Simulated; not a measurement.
# CoSe4SnAg2, r2SCAN: a self-consistent calculation at fixed positions

Program: an electronic-structure code (development build), plane waves with its own PAW datasets. The cell is a known structure type with other elements put in, at an estimated volume. It was generated, and needn't be a real material.

## Input

Lengths are in Å, energies in eV and positions fractional. Keys for the starting density, mixing and convergence are left out.

```yaml
crystal:
  lattice:
    - [0.0, 5.787451, 0.0]
    - [5.787451, 0.0, 0.0]
    - [2.893726, 2.893726, -5.776933]
  atoms:
    - { symbol: Co, position: [0.0, 0.0, 0.0] }
    - { symbol: Se, position: [0.3702, 0.3702, 0.7384] }
    - { symbol: Se, position: [0.6298, 0.1086, 0.2616] }
    - { symbol: Se, position: [0.8914, 0.8914, 0.7384] }
    - { symbol: Se, position: [0.1086, 0.6298, 0.2616] }
    - { symbol: Sn, position: [0.5, 0.5, 0.0] }
    - { symbol: Ag, position: [0.75, 0.25, 0.5] }
    - { symbol: Ag, position: [0.25, 0.75, 0.5] }
kpoints:
  mp_grid: { grid: [4, 4, 3], shift: [0.0, 0.0, 0.0] }
magnetization:
  spin_polarized: false
scf:
  occupations: { method: gaussian, width: 0.0272 }
  lower_state_search: "off"
hamiltonian:
  pseudopotentials: { kind: paw }
  xc: r2scan
basis:
  ecutwfc: 500
```

## Result

- Free energy: -48290.5546 eV per cell, -6036.3193 eV per atom (its zero depends on the PAW datasets)
- Energy extrapolated to zero smearing: -48290.5531 eV per cell
- Valence electrons: 133
- k-points at the start of the run: 17
- Spin: not polarised

Electrons near each atom are the smooth valence density's integral over a sphere (radii in Å: Co 1.39, Se 1.40, Sn 1.40, Ag 1.40). The spheres may overlap, only waves up to 11 Å⁻¹ are summed, and the values aren't ionic charges.

| Atom | Electrons |
|---|---|
| Co 1 | 16.34 |
| Se 2 | 15.16 |
| Se 3 | 15.17 |
| Se 4 | 15.16 |
| Se 5 | 15.17 |
| Sn 6 | 12.20 |
| Ag 7 | 18.28 |
| Ag 8 | 18.28 |

Long-wave Fourier components of the smooth valence density, as its integral over the cell times exp(-iG·r), in electrons:

| h k l | d, Å | Re | Im |
|---|---|---|---|
| 0 0 1 | 5.777 | -10.6 | 0.00 |
| 0 1 0 | 5.175 | 6.49 | 0.00 |
| 0 1 1 | 5.175 | 6.49 | 0.00 |
| 1 0 0 | 5.175 | 6.49 | 0.00 |
| 1 0 1 | 5.175 | 6.49 | 0.00 |
| 1 -1 0 | 4.092 | -5.71 | 0.00 |
| 1 1 1 | 4.092 | -5.71 | 0.00 |
| 1 1 0 | 3.339 | 49.1 | 46.1 |
| 1 -1 1 | 3.339 | 49.1 | 46.1 |
| 1 -1 -1 | 3.339 | 49.1 | -46.1 |
| 1 1 2 | 3.339 | 49.1 | -46.1 |
| 0 1 2 | 3.206 | 2.14 | 0.00 |
| 0 1 -1 | 3.206 | 2.14 | 0.00 |
| 1 0 2 | 3.206 | 2.14 | 0.00 |

This state isn't known to be the ground state.
